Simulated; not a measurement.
# PdPtF6, r2SCAN with spin-orbit coupling: a self-consistent calculation at fixed positions

Program: an electronic-structure code (development build), plane waves with its own PAW datasets. The cell matches entry 1538920 of the Crystallography Open Database, at 1.044 times its volume per atom.

## Input

Lengths are in Å, energies in eV and positions fractional. Keys for the starting density, mixing and convergence are left out.

```yaml
crystal:
  lattice:
    - [5.111002, 0.0, 0.0]
    - [-2.555501, 4.426262, 0.0]
    - [0.0, -2.950838, 4.841148]
  atoms:
    - { symbol: Pd, position: [0.0, 0.0, 0.0], spin: 1, spin_axis: [0.0, -0.52047, 0.85388] }
    - { symbol: Pt, position: [0.5, 0.0, 0.5] }
    - { symbol: F, position: [0.2743, 0.1651, 0.7361] }
    - { symbol: F, position: [0.571, 0.8453, 0.7361] }
    - { symbol: F, position: [0.8908, 0.4618, 0.7361] }
    - { symbol: F, position: [0.7257, 0.8349, 0.2639] }
    - { symbol: F, position: [0.429, 0.1547, 0.2639] }
    - { symbol: F, position: [0.1092, 0.5382, 0.2639] }
kpoints:
  mp_grid: { grid: [4, 5, 4], shift: [0.5, 0.5, 0.0] }
magnetization:
  noncollinear: true
  spin_orbit: true
scf:
  occupations: { method: fermi_dirac }
hamiltonian:
  pseudopotentials: { kind: paw_fr }
  xc: r2scan
basis:
  ecutwfc: 500
```

## Result

- Free energy: -24343.5736 eV per cell, -3042.9467 eV per atom (its zero depends on the PAW datasets)
- Energy extrapolated to zero smearing: -24343.5733 eV per cell
- Valence electrons: 78
- k-points at the start of the run: 40
- Spin: spinor wavefunctions
- Total spin moment of the cell: about (0.0, -1.0, 1.7) μB

Electrons near each atom are the smooth valence density's integral over a sphere (radii in Å: Pd 1.40, Pt 1.40, F 0.96). The spheres may overlap, only waves up to 11 Å⁻¹ are summed, and the values aren't ionic charges. The spin moments are the program's own, under a smooth weight round each atom that overlaps its neighbours', so an atom can show some of a neighbour's spin and they needn't add up to the total.

| Atom | Electrons | Spin moment (x, y, z), μB |
|---|---|---|
| Pd 1 | 16.72 | 0.00, -0.72, 1.18 |
| Pt 2 | 17.46 | -0.02, -0.04, 0.06 |
| F 3 | 6.72 | 0.00, -0.05, 0.09 |
| F 4 | 6.72 | -0.01, -0.05, 0.09 |
| F 5 | 6.72 | 0.00, -0.05, 0.09 |
| F 6 | 6.72 | 0.00, -0.05, 0.09 |
| F 7 | 6.72 | -0.01, -0.05, 0.09 |
| F 8 | 6.72 | 0.00, -0.05, 0.09 |

Long-wave Fourier components of the smooth valence density, as its integral over the cell times exp(-iG·r), in electrons:

| h k l | d, Å | Re | Im |
|---|---|---|---|
| 0 0 1 | 4.841 | -2.83 | 0.00 |
| 0 1 -1 | 4.234 | -2.84 | 0.00 |
| 1 0 0 | 4.234 | -2.84 | 0.00 |
| 1 -1 0 | 4.234 | -2.84 | 0.00 |
| 0 1 0 | 3.780 | 26.8 | 0.00 |
| 1 0 -1 | 3.780 | 26.8 | 0.00 |
| 1 -1 1 | 3.780 | 26.8 | 0.00 |
| 1 0 1 | 2.807 | 20.2 | 0.00 |
| 1 -1 -1 | 2.807 | 20.2 | 0.00 |
| 0 1 -2 | 2.807 | 20.2 | 0.00 |
| 1 1 -1 | 2.555 | 4.69 | 0.00 |
| 1 -2 1 | 2.555 | 4.69 | 0.00 |
| 2 -1 0 | 2.555 | 4.69 | 0.00 |
| 0 1 1 | 2.429 | 3.56 | 0.00 |

This state isn't known to be the ground state.
